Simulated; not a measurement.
# Mg2Ge2Ga6, PBE: a self-consistent calculation at fixed positions

Program: an electronic-structure code (development build), plane waves with its own PAW datasets. The cell is a known structure type with other elements put in, then strained and with its atoms displaced. It was generated, and needn't be a real material.

## Input

Lengths are in Å, energies in eV and positions fractional. Keys for the starting density, mixing and convergence are left out.

```yaml
crystal:
  lattice:
    - [2.926081, 4.961881, -0.01249]
    - [-2.880458, 4.93554, 0.061979]
    - [-2.964757, 1.662906, 5.327298]
  atoms:
    - { symbol: Mg, position: [0.345278, 0.305236, 0.075214] }
    - { symbol: Mg, position: [0.647778, 0.716255, 0.924041] }
    - { symbol: Ge, position: [0.160279, 0.673657, 0.476167] }
    - { symbol: Ge, position: [0.849042, 0.306426, 0.540726] }
    - { symbol: Ga, position: [0.552903, 0.207762, 0.738497] }
    - { symbol: Ga, position: [0.226235, 0.815016, 0.730208] }
    - { symbol: Ga, position: [0.951058, 0.483935, 0.736683] }
    - { symbol: Ga, position: [0.428851, 0.777406, 0.255096] }
    - { symbol: Ga, position: [0.801115, 0.161339, 0.287788] }
    - { symbol: Ga, position: [0.045623, 0.504938, 0.282148] }
kpoints:
  mp_grid: { grid: [4, 4, 4], shift: [0.5, 0.0, 0.5] }
magnetization:
  spin_polarized: false
scf:
  occupations: { method: fermi_dirac }
  lower_state_search: "off"
hamiltonian:
  pseudopotentials: { kind: paw }
  xc: pbe
basis:
  ecutwfc: 420
```

## Result

- Free energy: -35122.6736 eV per cell, -3512.2674 eV per atom (its zero depends on the PAW datasets)
- Energy extrapolated to zero smearing: -35122.6289 eV per cell
- Valence electrons: 126
- k-points at the start of the run: 32
- Spin: not polarised

Electrons near each atom are the smooth valence density's integral over a sphere (radii in Å: Mg 1.40, Ge 1.40, Ga 1.40). The spheres may overlap, only waves up to 11 Å⁻¹ are summed, and the values aren't ionic charges.

| Atom | Electrons |
|---|---|
| Mg 1 | 9.54 |
| Mg 2 | 9.70 |
| Ge 3 | 14.36 |
| Ge 4 | 14.22 |
| Ga 5 | 12.55 |
| Ga 6 | 12.60 |
| Ga 7 | 12.62 |
| Ga 8 | 12.46 |
| Ga 9 | 12.65 |
| Ga 10 | 12.70 |

Long-wave Fourier components of the smooth valence density, as its integral over the cell times exp(-iG·r), in electrons:

| h k l | d, Å | Re | Im |
|---|---|---|---|
| 0 0 1 | 5.280 | -16.8 | 1.71 |
| 0 1 1 | 4.795 | 6.90 | 1.83 |
| 1 0 0 | 4.768 | 9.22 | -1.98 |
| 1 1 0 | 4.710 | 6.53 | 0.11 |
| 1 0 -1 | 4.278 | -19.9 | 0.95 |
| 1 1 1 | 4.216 | -20.3 | -2.55 |
| 0 1 0 | 4.169 | -20.3 | -0.06 |
| 0 1 2 | 3.144 | -19.1 | -0.37 |
| 1 0 1 | 3.085 | -24.1 | -1.65 |
| 1 1 -1 | 3.077 | -20.5 | 0.20 |
| 1 -1 -1 | 2.902 | 8.17 | 1.50 |
| 2 1 0 | 2.880 | 9.42 | -2.52 |
| 1 2 1 | 2.857 | 6.24 | -1.33 |
| 1 0 -2 | 2.702 | 8.05 | -1.55 |

This state isn't known to be the ground state.
